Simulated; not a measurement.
# Zr4B2S2, r2SCAN: a self-consistent calculation at fixed positions

Program: an electronic-structure code (development build), plane waves with its own PAW datasets. The cell is a known structure type with other elements put in, then strained and with its atoms displaced. It was generated, and needn't be a real material.

## Input

Lengths are in Å, energies in eV and positions fractional. Keys for the starting density, mixing and convergence are left out.

```yaml
crystal:
  lattice:
    - [1.673989, 2.932679, -0.022592]
    - [-1.684611, 2.938811, -0.081515]
    - [0.210117, -0.214337, 12.091181]
  atoms:
    - { symbol: Zr, position: [0.384893, 0.29579, 0.108607] }
    - { symbol: Zr, position: [0.658156, 0.731596, 0.596023] }
    - { symbol: Zr, position: [0.20276, 0.383061, 0.397039] }
    - { symbol: Zr, position: [0.667418, 0.686605, 0.903709] }
    - { symbol: B, position: [0.983508, 0.018852, 0.985325] }
    - { symbol: B, position: [0.990533, 0.951022, 0.486987] }
    - { symbol: S, position: [0.681869, 0.593716, 0.250581] }
    - { symbol: S, position: [0.343659, 0.215481, 0.761418] }
kpoints:
  mp_grid: { grid: [6, 6, 2], shift: [0.0, 0.5, 0.5] }
magnetization:
  spin_polarized: false
scf:
  occupations: { method: gaussian, width: 0.2148 }
  lower_state_search: "off"
hamiltonian:
  pseudopotentials: { kind: paw }
  xc: r2scan
total_charge: 1
basis:
  ecutwfc: 500
```

## Result

- Free energy: -18926.0451 eV per cell, -2365.7556 eV per atom (its zero depends on the PAW datasets)
- Energy extrapolated to zero smearing: -18926.0165 eV per cell
- Valence electrons: 65
- k-points at the start of the run: 36
- Spin: not polarised

Electrons near each atom are the smooth valence density's integral over a sphere (radii in Å: Zr 1.40, B 1.15, S 1.32). The spheres may overlap, only waves up to 11 Å⁻¹ are summed, and the values aren't ionic charges.

| Atom | Electrons |
|---|---|
| Zr 1 | 10.17 |
| Zr 2 | 10.23 |
| Zr 3 | 10.53 |
| Zr 4 | 10.49 |
| B 5 | 3.24 |
| B 6 | 3.43 |
| S 7 | 5.69 |
| S 8 | 5.59 |

Long-wave Fourier components of the smooth valence density, as its integral over the cell times exp(-iG·r), in electrons:

| h k l | d, Å | Re | Im |
|---|---|---|---|
| 0 0 1 | 12.080 | 0.14 | -1.08 |
| 0 0 2 | 6.040 | 7.10 | 1.57 |
| 0 0 3 | 4.027 | -1.63 | 1.05 |
| 0 0 4 | 3.020 | -11.1 | 1.00 |
| 1 1 0 | 2.934 | -15.3 | -1.16 |
| 0 1 0 | 2.917 | -7.40 | 0.87 |
| 1 0 0 | 2.911 | -8.05 | 0.94 |
| 1 1 -1 | 2.875 | -3.57 | 2.32 |
| 0 1 -1 | 2.867 | 8.88 | -6.93 |
| 1 0 1 | 2.838 | -11.2 | -0.49 |
| 1 1 1 | 2.829 | 8.85 | -1.39 |
| 1 0 -1 | 2.821 | 2.23 | 3.50 |
| 0 1 1 | 2.805 | -6.93 | 2.17 |
| 0 1 -2 | 2.678 | 2.41 | 5.78 |

This state isn't known to be the ground state.
